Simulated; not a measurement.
# As2Se2Tm2, PBE: a self-consistent calculation at fixed positions

Program: an electronic-structure code (development build), plane waves with its own PAW datasets. The cell is a known structure type with other elements put in, then strained and with its atoms displaced. It was generated, and needn't be a real material.

## Input

Lengths are in Å, energies in eV and positions fractional. Keys for the starting density, mixing and convergence are left out.

```yaml
crystal:
  lattice:
    - [4.009111, -0.000504, 0.000403]
    - [-0.000504, 4.008533, 0.000279]
    - [0.000847, 0.000587, 8.429806]
  atoms:
    - { symbol: As, position: [0.976784, 0.009893, 0.978493] }
    - { symbol: As, position: [0.444687, 0.535923, 0.033054] }
    - { symbol: Se, position: [0.463102, 0.023095, 0.633527] }
    - { symbol: Se, position: [0.0212, 0.512467, 0.359396] }
    - { symbol: Tm, position: [0.481686, 0.001266, 0.264478] }
    - { symbol: Tm, position: [0.042297, 0.483387, 0.724707] }
kpoints:
  mp_grid: { grid: [5, 5, 2], shift: [0.5, 0.5, 0.5] }
magnetization:
  spin_polarized: false
scf:
  occupations: { method: fermi_dirac }
  lower_state_search: "off"
hamiltonian:
  pseudopotentials: { kind: paw }
  xc: pbe
basis:
  ecutwfc: 420
```

## Result

- Free energy: -46479.6389 eV per cell, -7746.6065 eV per atom (its zero depends on the PAW datasets)
- Energy extrapolated to zero smearing: -46479.2686 eV per cell
- Valence electrons: 108
- k-points at the start of the run: 25
- Spin: not polarised

Electrons near each atom are the smooth valence density's integral over a sphere (radii in Å: As 1.40, Se 1.40, Tm 1.40). The spheres may overlap, only waves up to 11 Å⁻¹ are summed, and the values aren't ionic charges.

| Atom | Electrons |
|---|---|
| As 1 | 13.93 |
| As 2 | 13.96 |
| Se 3 | 15.10 |
| Se 4 | 15.04 |
| Tm 5 | 20.90 |
| Tm 6 | 20.90 |

Long-wave Fourier components of the smooth valence density, as its integral over the cell times exp(-iG·r), in electrons:

| h k l | d, Å | Re | Im |
|---|---|---|---|
| 0 0 1 | 8.430 | 2.67 | -1.63 |
| 0 0 2 | 4.215 | -17.2 | -4.25 |
| 1 0 0 | 4.009 | 0.27 | -13.8 |
| 0 1 0 | 4.008 | 0.32 | -0.98 |
| 1 0 1 | 3.621 | 2.22 | 20.9 |
| 0 1 1 | 3.620 | 5.55 | -9.50 |
| 1 0 -1 | 3.620 | -2.53 | -17.5 |
| 0 1 -1 | 3.620 | -3.13 | 14.8 |
| 1 0 2 | 2.905 | -2.82 | 24.2 |
| 0 1 2 | 2.905 | -0.76 | -3.86 |
| 1 0 -2 | 2.905 | 4.60 | -15.2 |
| 0 1 -2 | 2.905 | 2.80 | 10.0 |
| 1 -1 0 | 2.835 | -31.9 | 7.62 |
| 1 1 0 | 2.834 | -31.6 | 4.07 |

This state isn't known to be the ground state.
